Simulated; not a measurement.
# H4Cl4O6V2, LDA +U: a self-consistent calculation at fixed positions

Program: an electronic-structure code (development build), plane waves with its own PAW datasets. The cell is a known structure type with other elements put in, at an estimated volume. It was generated, and needn't be a real material.

## Input

Lengths are in Å, energies in eV and positions fractional. Keys for the starting density, mixing and convergence are left out.

```yaml
crystal:
  lattice:
    - [9.079385, 0.0, 0.0]
    - [0.0, 3.826523, 0.0]
    - [0.0, 0.0, 6.800194]
  atoms:
    - { symbol: H, position: [0.117324, 0.215257, 0.041424] }
    - { symbol: H, position: [0.382676, 0.784743, 0.541424] }
    - { symbol: H, position: [0.882676, 0.215257, 0.041424] }
    - { symbol: H, position: [0.617324, 0.784743, 0.541424] }
    - { symbol: Cl, position: [0.2487, 0.2325, 0.1954] }
    - { symbol: Cl, position: [0.2513, 0.7675, 0.6954] }
    - { symbol: Cl, position: [0.7513, 0.2325, 0.1954] }
    - { symbol: Cl, position: [0.7487, 0.7675, 0.6954] }
    - { symbol: O, position: [0.0, 0.748, 0.213] }
    - { symbol: O, position: [0.5, 0.252, 0.713] }
    - { symbol: O, position: [0.0, 0.274, 0.49] }
    - { symbol: O, position: [0.5, 0.726, 0.99] }
    - { symbol: O, position: [0.0, 0.256, 0.919] }
    - { symbol: O, position: [0.5, 0.744, 0.419] }
    - { symbol: V, position: [0.0, 0.3215, 0.25], spin: 2.0 }
    - { symbol: V, position: [0.5, 0.6785, 0.75], spin: 2.0 }
kpoints:
  mp_grid: { grid: [2, 5, 3], shift: [0.0, 0.5, 0.0] }
magnetization:
  spin_polarized: true
scf:
  occupations: { method: fermi_dirac, width: 0.0337 }
hamiltonian:
  pseudopotentials: { kind: paw }
  xc: lda
  hubbard:
    sites: [{ species: V, l: d, u_eff: 3.42 }]
    projectors: all-electron-ortho-atomic
basis:
  ecutwfc: 420
```

## Result

- Free energy: -13279.9477 eV per cell, -829.9967 eV per atom (its zero depends on the PAW datasets)
- Energy extrapolated to zero smearing: -13279.9445 eV per cell
- Valence electrons: 94
- k-points at the start of the run: 12
- Spin: collinear
- Total spin moment of the cell: about -2.0 μB

Electrons near each atom are the smooth valence density's integral over a sphere (radii in Å: H 0.66, Cl 1.28, O 0.95, V 1.40). The spheres may overlap, only waves up to 11 Å⁻¹ are summed, and the values aren't ionic charges. The spin moments are the program's own, from other spheres that don't overlap.

| Atom | Electrons | Spin moment, μB |
|---|---|---|
| H 1 | 0.65 | 0.01 |
| H 2 | 0.65 | 0.01 |
| H 3 | 0.65 | 0.01 |
| H 4 | 0.65 | 0.01 |
| Cl 5 | 6.21 | -0.01 |
| Cl 6 | 6.21 | -0.01 |
| Cl 7 | 6.21 | -0.01 |
| Cl 8 | 6.21 | -0.01 |
| O 9 | 5.64 | -0.20 |
| O 10 | 5.64 | -0.20 |
| O 11 | 5.54 | -0.16 |
| O 12 | 5.54 | -0.16 |
| O 13 | 5.40 | -0.39 |
| O 14 | 5.40 | -0.39 |
| V 15 | 14.22 | 0.09 |
| V 16 | 14.22 | 0.09 |

Long-wave Fourier components of the smooth valence density, as its integral over the cell times exp(-iG·r), in electrons:

| h k l | d, Å | Re | Im |
|---|---|---|---|
| 1 0 1 | 5.443 | 3.33 | -28.5 |
| 1 0 -1 | 5.443 | 3.33 | 28.5 |
| 2 0 0 | 4.540 | 31.6 | 0.00 |
| 0 1 0 | 3.826 | -7.79 | 0.00 |
| 1 1 0 | 3.526 | 0.00 | -27.7 |
| 1 -1 0 | 3.526 | 0.00 | 27.7 |
| 0 0 2 | 3.400 | -22.3 | -6.56 |
| 0 1 1 | 3.335 | -17.9 | -4.17 |
| 0 1 -1 | 3.335 | 17.9 | -4.17 |
| 1 1 1 | 3.130 | 1.34 | 7.28 |
| 1 1 -1 | 3.130 | 1.34 | -7.28 |
| 1 -1 1 | 3.130 | 1.34 | 7.28 |
| 1 -1 -1 | 3.130 | 1.34 | -7.28 |
| 2 1 0 | 2.926 | -10.2 | 0.00 |

This state isn't known to be the ground state.
